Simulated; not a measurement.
# PdMn3N, PBEsol: a self-consistent calculation at fixed positions

Program: an electronic-structure code (development build), plane waves with its own PAW datasets. The cell is a known structure type with other elements put in, then strained and with its atoms displaced. It was generated, and needn't be a real material.

## Input

Lengths are in Å, energies in eV and positions fractional. Keys for the starting density, mixing and convergence are left out.

```yaml
crystal:
  lattice:
    - [3.997051, -0.030859, -0.004561]
    - [-0.030859, 4.027935, -0.015921]
    - [-0.004561, -0.015921, 3.974953]
  atoms:
    - { symbol: Pd, position: [0.995096, 0.038261, 0.009435] }
    - { symbol: Mn, position: [0.001311, 0.52517, 0.502638] }
    - { symbol: Mn, position: [0.427011, 0.97178, 0.568828] }
    - { symbol: Mn, position: [0.532604, 0.486938, 0.994664] }
    - { symbol: "N", position: [0.491616, 0.514956, 0.45619] }
kpoints:
  mp_grid: { grid: [5, 5, 5], shift: [0.5, 0.5, 0.0] }
magnetization:
  spin_polarized: false
scf:
  occupations: { method: fermi_dirac }
  lower_state_search: "off"
hamiltonian:
  pseudopotentials: { kind: paw }
  xc: pbesol
basis:
  ecutwfc: 420
```

## Result

- Free energy: -18890.4357 eV per cell, -3778.0871 eV per atom (its zero depends on the PAW datasets)
- Energy extrapolated to zero smearing: -18890.2885 eV per cell
- Valence electrons: 68
- k-points at the start of the run: 63
- Spin: not polarised

Electrons near each atom are the smooth valence density's integral over a sphere (radii in Å: Pd 1.40, Mn 1.40, N 1.02). The spheres may overlap, only waves up to 11 Å⁻¹ are summed, and the values aren't ionic charges.

| Atom | Electrons |
|---|---|
| Pd 1 | 17.29 |
| Mn 2 | 14.74 |
| Mn 3 | 14.76 |
| Mn 4 | 14.85 |
| N 5 | 5.01 |

Long-wave Fourier components of the smooth valence density, as its integral over the cell times exp(-iG·r), in electrons:

| h k l | d, Å | Re | Im |
|---|---|---|---|
| 0 1 0 | 4.027 | -2.37 | 0.10 |
| 1 0 0 | 3.997 | -0.46 | -2.76 |
| 0 0 1 | 3.975 | -0.73 | 3.75 |
| 1 -1 0 | 2.859 | 3.88 | -3.69 |
| 0 1 -1 | 2.840 | 5.55 | -10.9 |
| 1 0 -1 | 2.822 | 0.60 | 10.3 |
| 0 1 1 | 2.818 | 3.85 | -3.06 |
| 1 1 0 | 2.815 | 5.95 | -7.95 |
| 1 0 1 | 2.815 | 4.10 | 2.95 |
| 1 -1 1 | 2.325 | 31.7 | -1.52 |
| 1 -1 -1 | 2.317 | 29.0 | 7.57 |
| 1 1 -1 | 2.305 | 27.3 | 4.34 |
| 1 1 1 | 2.290 | 31.1 | -3.52 |
| 0 2 0 | 2.014 | 30.2 | -2.29 |

This state isn't known to be the ground state.
